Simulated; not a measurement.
# Al2Ag2Te4, a composed functional: a self-consistent calculation at fixed positions

Program: an electronic-structure code (development build), plane waves with its own PAW datasets. The cell is strained, with displaced atoms. It was generated, and needn't be a real material.

## Input

Lengths are in Å, energies in eV and positions fractional. Keys for the starting density, mixing and convergence are left out.

```yaml
crystal:
  lattice:
    - [-0.051131, 6.2456, 0.067289]
    - [6.477653, -0.051131, 0.085736]
    - [3.132713, 3.034018, -5.520265]
  atoms:
    - { symbol: Al, position: [0.494607, 0.498121, 0.008984] }
    - { symbol: Al, position: [0.255731, 0.749033, 0.507775] }
    - { symbol: Ag, position: [0.99559, 0.00788, 0.99924] }
    - { symbol: Ag, position: [0.742675, 0.256101, 0.494103] }
    - { symbol: Te, position: [0.369729, 0.383459, 0.755123] }
    - { symbol: Te, position: [0.614308, 0.121154, 0.245124] }
    - { symbol: Te, position: [0.871366, 0.857859, 0.744805] }
    - { symbol: Te, position: [0.139348, 0.625763, 0.241041] }
kpoints:
  mp_grid: { grid: [3, 3, 3], shift: [0.0, 0.5, 0.5] }
magnetization:
  spin_polarized: false
scf:
  occupations: { method: fermi_dirac }
  lower_state_search: "off"
hamiltonian:
  pseudopotentials: { kind: paw }
  xc: { exchange: b88, correlation: lyp }
basis:
  ecutwfc: 420
```

## Result

- Free energy: -44284.3195 eV per cell, -5535.5399 eV per atom (its zero depends on the PAW datasets)
- Energy extrapolated to zero smearing: -44284.3195 eV per cell
- Valence electrons: 108
- k-points at the start of the run: 14
- Spin: not polarised

Electrons near each atom are the smooth valence density's integral over a sphere (radii in Å: Al 1.40, Ag 1.40, Te 1.40). The spheres may overlap, only waves up to 11 Å⁻¹ are summed, and the values aren't ionic charges.

| Atom | Electrons |
|---|---|
| Al 1 | 2.18 |
| Al 2 | 2.13 |
| Ag 3 | 18.19 |
| Ag 4 | 18.17 |
| Te 5 | 14.32 |
| Te 6 | 14.33 |
| Te 7 | 14.29 |
| Te 8 | 14.30 |

Long-wave Fourier components of the smooth valence density, as the integral over the cell of the density times exp(-iG·r), in electrons:

| h k l | d, Å | Re | Im |
|---|---|---|---|
| 0 1 0 | 5.673 | 13.0 | -14.0 |
| 0 0 1 | 5.594 | 1.17 | -0.53 |
| 0 1 1 | 5.538 | 12.8 | 12.0 |
| 1 0 0 | 5.505 | 12.7 | 13.7 |
| 1 0 1 | 5.401 | 14.5 | -13.5 |
| 1 -1 0 | 4.532 | -0.02 | 0.52 |
| 1 1 1 | 4.458 | 0.09 | -1.21 |
| 1 1 0 | 3.548 | 28.7 | 42.7 |
| 1 -1 1 | 3.527 | 29.1 | 45.6 |
| 1 -1 -1 | 3.516 | 28.2 | -40.7 |
| 1 1 2 | 3.428 | 32.0 | -40.7 |
| 0 1 -1 | 3.271 | 14.1 | 13.1 |
| 0 2 1 | 3.237 | -11.9 | -4.16 |
| 1 0 -1 | 3.234 | 13.5 | -14.4 |

This state isn't known to be the ground state.
